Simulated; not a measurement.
# Se4, a composed functional: a self-consistent calculation at fixed positions

Program: an electronic-structure code (development build), plane waves with its own PAW datasets. The cell is a known structure type with other elements put in, at an estimated volume. It was generated, and needn't be a real material.

## Input

Lengths are in Å, energies in eV and positions fractional. Keys for the starting density, mixing and convergence are left out.

```yaml
crystal:
  lattice:
    - [2.995316, 1.962945, 0.0]
    - [2.995316, -1.962945, 0.0]
    - [0.0, 0.0, -8.201901]
  atoms:
    - { symbol: Se, position: [0.154, 0.846, 0.88258] }
    - { symbol: Se, position: [0.346, 0.654, 0.38258] }
    - { symbol: Se, position: [0.846, 0.154, 0.11742] }
    - { symbol: Se, position: [0.654, 0.346, 0.61742] }
kpoints:
  mp_grid: { grid: [6, 6, 3], shift: [0.5, 0.5, 0.0] }
magnetization:
  spin_polarized: false
scf:
  occupations: { method: fermi_dirac, width: 0.1035 }
  lower_state_search: "off"
hamiltonian:
  pseudopotentials: { kind: paw }
  xc: { exchange: rpbe, correlation: lyp }
basis:
  ecutwfc: 420
```

## Result

- Free energy: -21897.7091 eV per cell, -5474.4273 eV per atom (its zero depends on the PAW datasets)
- Energy extrapolated to zero smearing: -21897.6438 eV per cell
- Valence electrons: 64
- k-points at the start of the run: 24
- Spin: not polarised

Electrons near each atom are the smooth valence density's integral over a sphere (radii in Å: Se 1.40). The spheres may overlap, only waves up to 11 Å⁻¹ are summed, and the values aren't ionic charges.

| Atom | Electrons |
|---|---|
| Se 1 | 14.91 |
| Se 2 | 14.91 |
| Se 3 | 14.91 |
| Se 4 | 14.91 |

Long-wave Fourier components of the smooth valence density, as its integral over the cell times exp(-iG·r), in electrons:

| h k l | d, Å | Re | Im |
|---|---|---|---|
| 0 0 2 | 4.101 | 4.88 | 0.00 |
| 0 1 1 | 3.048 | 18.4 | 0.00 |
| 0 1 -1 | 3.048 | 18.4 | 0.00 |
| 1 0 1 | 3.048 | 18.4 | 0.00 |
| 1 0 -1 | 3.048 | 18.4 | 0.00 |
| 1 1 0 | 2.995 | 43.1 | 0.00 |
| 0 1 2 | 2.563 | -31.8 | 0.00 |
| 0 1 -2 | 2.563 | 31.8 | 0.00 |
| 1 0 2 | 2.563 | 31.8 | 0.00 |
| 1 0 -2 | 2.563 | -31.8 | 0.00 |
| 1 1 2 | 2.419 | 3.60 | 0.00 |
| 1 1 -2 | 2.419 | 3.60 | 0.00 |
| 0 1 3 | 2.101 | -11.2 | 0.00 |
| 0 1 -3 | 2.101 | -11.2 | 0.00 |

This state isn't known to be the ground state.
